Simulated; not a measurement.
# Pb3Lu, HSE06: a self-consistent calculation at fixed positions

Program: an electronic-structure code (development build), plane waves with its own PAW datasets. The cell is a known structure type with other elements put in, at an estimated volume. It was generated, and needn't be a real material.

## Input

Lengths are in Å, energies in eV and positions fractional. Keys for the starting density, mixing and convergence are left out.

```yaml
crystal:
  lattice:
    - [4.780958, 0.0, 0.0]
    - [0.0, 4.780958, 0.0]
    - [0.0, 0.0, 4.780958]
  atoms:
    - { symbol: Pb, position: [0.0, 0.5, 0.5] }
    - { symbol: Pb, position: [0.5, 0.0, 0.5] }
    - { symbol: Pb, position: [0.5, 0.5, 0.0] }
    - { symbol: Lu, position: [0.0, 0.0, 0.0] }
kpoints:
  mp_grid: { grid: [2, 2, 2], shift: [0, 0, 0] }
magnetization:
  spin_polarized: false
scf:
  occupations: { method: gaussian, width: 0.0234 }
hamiltonian:
  pseudopotentials: { kind: paw }
  xc: hse06
basis:
  ecutwfc: 420
```

## Result

The hybrid ran on the mesh above. Its free energy and density were then corrected to a 4×4×4 mesh, by adding the change that a PBE run showed between the two meshes.

- Free energy: -50463.1358 eV per cell, -12615.7839 eV per atom (its zero depends on the PAW datasets)
- Valence electrons: 67
- k-points at the start of the run: 4
- Spin: not polarised

Electrons near each atom are the smooth valence density's integral over a sphere (radii in Å: Pb 1.40, Lu 1.40). The spheres may overlap, only waves up to 11 Å⁻¹ are summed, and the values aren't ionic charges.

| Atom | Electrons |
|---|---|
| Pb 1 | 12.09 |
| Pb 2 | 12.09 |
| Pb 3 | 12.09 |
| Lu 4 | 22.71 |

Long-wave Fourier components of the smooth valence density, as its integral over the cell times exp(-iG·r), in electrons:

| h k l | d, Å | Re | Im |
|---|---|---|---|
| 0 0 1 | 4.781 | 10.3 | 0.00 |
| 0 1 0 | 4.781 | 10.3 | 0.00 |
| 1 0 0 | 4.781 | 10.3 | 0.00 |
| 0 1 1 | 3.381 | 9.73 | 0.00 |
| 0 1 -1 | 3.381 | 9.73 | 0.00 |
| 1 0 1 | 3.381 | 9.73 | 0.00 |
| 1 0 -1 | 3.381 | 9.73 | 0.00 |
| 1 1 0 | 3.381 | 9.73 | 0.00 |
| 1 -1 0 | 3.381 | 9.73 | 0.00 |
| 1 1 1 | 2.760 | 36.7 | 0.00 |
| 1 1 -1 | 2.760 | 36.7 | 0.00 |
| 1 -1 1 | 2.760 | 36.7 | 0.00 |
| 1 -1 -1 | 2.760 | 36.7 | 0.00 |
| 0 0 2 | 2.390 | 31.7 | 0.00 |

This state isn't known to be the ground state.
